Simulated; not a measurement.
# SnAuMgZnBr2, PBE with spin-orbit coupling: a self-consistent calculation at fixed positions

Program: an electronic-structure code (development build), plane waves with its own PAW datasets. The cell is a stack of two films. It was generated, and needn't be a real material.

## Input

Lengths are in Å, energies in eV and positions fractional. Keys for the starting density, mixing and convergence are left out.

```yaml
crystal:
  lattice:
    - [4.156504, -0.134683, 0.050616]
    - [-1.961613, -3.665384, 0.056733]
    - [0.121363, -0.227141, 10.273172]
  atoms:
    - { symbol: Sn, position: [0.835764, 0.964108, 0.10883] }
    - { symbol: Au, position: [0.4829, 0.287024, 0.209315] }
    - { symbol: Mg, position: [0.157967, 0.629918, 0.317025] }
    - { symbol: Zn, position: [0.696377, 0.396021, 0.533482] }
    - { symbol: Br, position: [0.686739, 0.368079, 0.930526] }
    - { symbol: Br, position: [0.026459, 0.048633, 0.661979] }
kpoints:
  mp_grid: { grid: [5, 5, 2], shift: [0.0, 0.5, 0.5] }
magnetization:
  noncollinear: true
  spin_orbit: true
scf:
  occupations: { method: fermi_dirac, width: 0.0664 }
hamiltonian:
  pseudopotentials: { kind: paw_fr }
  xc: pbe
basis:
  ecutwfc: 420
```

## Result

- Free energy: -30024.2943 eV per cell, -5004.0490 eV per atom (its zero depends on the PAW datasets)
- Energy extrapolated to zero smearing: -30024.2783 eV per cell
- Valence electrons: 69
- k-points at the start of the run: 25
- Spin: spinor wavefunctions, with every site's spin moment under 0.01 μB

Electrons near each atom are the smooth valence density's integral over a sphere (radii in Å: Sn 1.40, Au 1.40, Mg 1.40, Zn 1.40, Br 1.40). The spheres may overlap, only waves up to 11 Å⁻¹ are summed, and the values aren't ionic charges.

| Atom | Electrons |
|---|---|
| Sn 1 | 12.32 |
| Au 2 | 18.10 |
| Mg 3 | 9.00 |
| Zn 4 | 10.91 |
| Br 5 | 6.05 |
| Br 6 | 5.99 |

Long-wave Fourier components of the smooth valence density, as its integral over the cell times exp(-iG·r), in electrons:

| h k l | d, Å | Re | Im |
|---|---|---|---|
| 0 0 1 | 10.264 | 2.10 | -23.9 |
| 0 0 2 | 5.132 | -6.96 | -17.2 |
| 1 0 0 | 3.726 | -5.21 | 12.0 |
| 0 1 0 | 3.724 | -5.51 | -15.4 |
| 0 1 1 | 3.550 | 8.27 | 2.14 |
| 1 0 1 | 3.549 | -6.50 | 11.2 |
| 1 -1 0 | 3.532 | 2.60 | -16.1 |
| 1 0 -1 | 3.457 | 3.14 | -4.68 |
| 0 1 -1 | 3.454 | 14.1 | -2.76 |
| 0 0 3 | 3.421 | -9.02 | 12.7 |
| 1 -1 -1 | 3.341 | 12.2 | 6.25 |
| 1 -1 1 | 3.338 | 4.53 | 6.92 |
| 0 1 2 | 3.078 | -10.4 | -10.4 |
| 1 0 2 | 3.076 | 15.5 | 18.1 |

This state isn't known to be the ground state.
